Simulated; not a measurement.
# Cu2ZnSnS4, r2SCAN: a self-consistent calculation at fixed positions

Program: an electronic-structure code (development build), plane waves with its own PAW datasets. The cell is a slab in vacuum. It was generated, and needn't be a real material.

## Input

Lengths are in Å, energies in eV and positions fractional. Keys for the starting density, mixing and convergence are left out.

```yaml
crystal:
  lattice:
    - [5.229412, 0.0, 0.0]
    - [2.749061, 6.163046, 0.0]
    - [0.0, 0.0, 21.2178914]
  atoms:
    - { symbol: Cu, position: [0.989133, 0.036634, 0.40060531] }
    - { symbol: Cu, position: [0.111662, 0.798381, 0.56846923] }
    - { symbol: Zn, position: [0.700342, 0.619241, 0.45760667] }
    - { symbol: Sn, position: [0.445057, 0.197839, 0.50896382] }
    - { symbol: S, position: [0.82456, 0.884436, 0.48422899] }
    - { symbol: S, position: [0.070957, 0.322393, 0.42850933] }
    - { symbol: S, position: [0.209623, 0.107135, 0.59939469] }
    - { symbol: S, position: [0.540813, 0.519333, 0.54302001] }
kpoints:
  mp_grid: { grid: [4, 3, 1], shift: [0.0, 0.5, 0.0] }
magnetization:
  spin_polarized: false
scf:
  occupations: { method: methfessel_paxton, width: 0.291 }
  lower_state_search: "off"
hamiltonian:
  pseudopotentials: { kind: paw }
  xc: r2scan
efield:
  axis: 3
  dipole_correction: true
  amplitude: 0.022
basis:
  ecutwfc: 500
```

## Result

- Free energy: -26249.7552 eV per cell, -3281.2194 eV per atom (its zero depends on the PAW datasets)
- Energy extrapolated to zero smearing: -26249.7627 eV per cell
- Valence electrons: 88
- k-points at the start of the run: 7
- Spin: not polarised

Electrons near each atom are the smooth valence density's integral over a sphere (radii in Å: Cu 1.40, Zn 1.40, Sn 1.40, S 1.32). The spheres may overlap, only waves up to 11 Å⁻¹ are summed, and the values aren't ionic charges.

| Atom | Electrons |
|---|---|
| Cu 1 | 18.33 |
| Cu 2 | 18.43 |
| Zn 3 | 11.56 |
| Sn 4 | 12.31 |
| S 5 | 5.58 |
| S 6 | 5.45 |
| S 7 | 5.18 |
| S 8 | 5.33 |

Long-wave Fourier components of the smooth valence density, as its integral over the cell times exp(-iG·r), in electrons:

| h k l | d, Å | Re | Im |
|---|---|---|---|
| 0 0 1 | 21.218 | -79.3 | -3.53 |
| 0 0 2 | 10.609 | 56.6 | 5.07 |
| 0 0 3 | 7.073 | -27.6 | -3.54 |
| 0 1 0 | 6.163 | 18.8 | 4.96 |
| 0 1 1 | 5.918 | -21.7 | -8.96 |
| 0 1 -1 | 5.918 | -8.21 | -1.17 |
| 0 1 2 | 5.329 | 16.7 | 10.5 |
| 0 1 -2 | 5.329 | -6.50 | -0.65 |
| 0 0 4 | 5.304 | 1.39 | -0.65 |
| 1 1 0 | 4.851 | 17.4 | 1.25 |
| 1 0 0 | 4.776 | 19.3 | -5.05 |
| 1 1 1 | 4.729 | -19.9 | -3.72 |
| 1 1 -1 | 4.729 | -7.68 | -0.97 |
| 1 0 1 | 4.659 | -5.01 | -3.03 |

This state isn't known to be the ground state.
